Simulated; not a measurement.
# SbNiO3, HSE06: a self-consistent calculation at fixed positions

Program: an electronic-structure code (development build), plane waves with its own PAW datasets. The cell is a known structure type with other elements put in, at an estimated volume. It was generated, and needn't be a real material.

## Input

Lengths are in Å, energies in eV and positions fractional. Keys for the starting density, mixing and convergence are left out.

```yaml
crystal:
  lattice:
    - [3.87655753, 0.0, 0.0]
    - [0.0, 3.87655753, 0.0]
    - [0.0, 0.0, 3.87655753]
  atoms:
    - { symbol: Sb, position: [0.0, 0.0, 0.0] }
    - { symbol: Ni, position: [0.5, 0.5, 0.5] }
    - { symbol: O, position: [0.0, 0.5, 0.5] }
    - { symbol: O, position: [0.5, 0.0, 0.5] }
    - { symbol: O, position: [0.5, 0.5, 0.0] }
kpoints:
  mp_grid: { grid: [3, 3, 3], shift: [0, 0, 0] }
magnetization:
  spin_polarized: false
scf:
  occupations: { method: gaussian, width: 0.0463 }
hamiltonian:
  pseudopotentials: { kind: paw }
  xc: hse06
basis:
  ecutwfc: 420
```

## Result

The hybrid ran on the mesh above. Its free energy and density were then corrected to a 5×5×5 mesh, by adding the change that a PBE run showed between the two meshes.

- Free energy: -14022.6775 eV per cell, -2804.5355 eV per atom (its zero depends on the PAW datasets)
- Valence electrons: 51
- k-points at the start of the run: 4
- Spin: not polarised

Electrons near each atom are the smooth valence density's integral over a sphere (radii in Å: Sb 1.40, Ni 1.38, O 0.95). The spheres may overlap, only waves up to 11 Å⁻¹ are summed, and the values aren't ionic charges.

| Atom | Electrons |
|---|---|
| Sb 1 | 12.40 |
| Ni 2 | 18.48 |
| O 3 | 5.62 |
| O 4 | 5.62 |
| O 5 | 5.62 |

Long-wave Fourier components of the smooth valence density, as its integral over the cell times exp(-iG·r), in electrons:

| h k l | d, Å | Re | Im |
|---|---|---|---|
| 0 0 1 | 3.877 | -9.58 | 0.00 |
| 0 1 0 | 3.877 | -9.58 | 0.00 |
| 1 0 0 | 3.877 | -9.58 | 0.00 |
| 0 1 1 | 2.741 | 16.6 | 0.00 |
| 0 1 -1 | 2.741 | 16.6 | 0.00 |
| 1 0 1 | 2.741 | 16.6 | 0.00 |
| 1 0 -1 | 2.741 | 16.6 | 0.00 |
| 1 1 0 | 2.741 | 16.6 | 0.00 |
| 1 -1 0 | 2.741 | 16.6 | 0.00 |
| 1 1 1 | 2.238 | 5.70 | 0.00 |
| 1 1 -1 | 2.238 | 5.70 | 0.00 |
| 1 -1 1 | 2.238 | 5.70 | 0.00 |
| 1 -1 -1 | 2.238 | 5.70 | 0.00 |
| 0 0 2 | 1.938 | 24.4 | 0.00 |

This state isn't known to be the ground state.
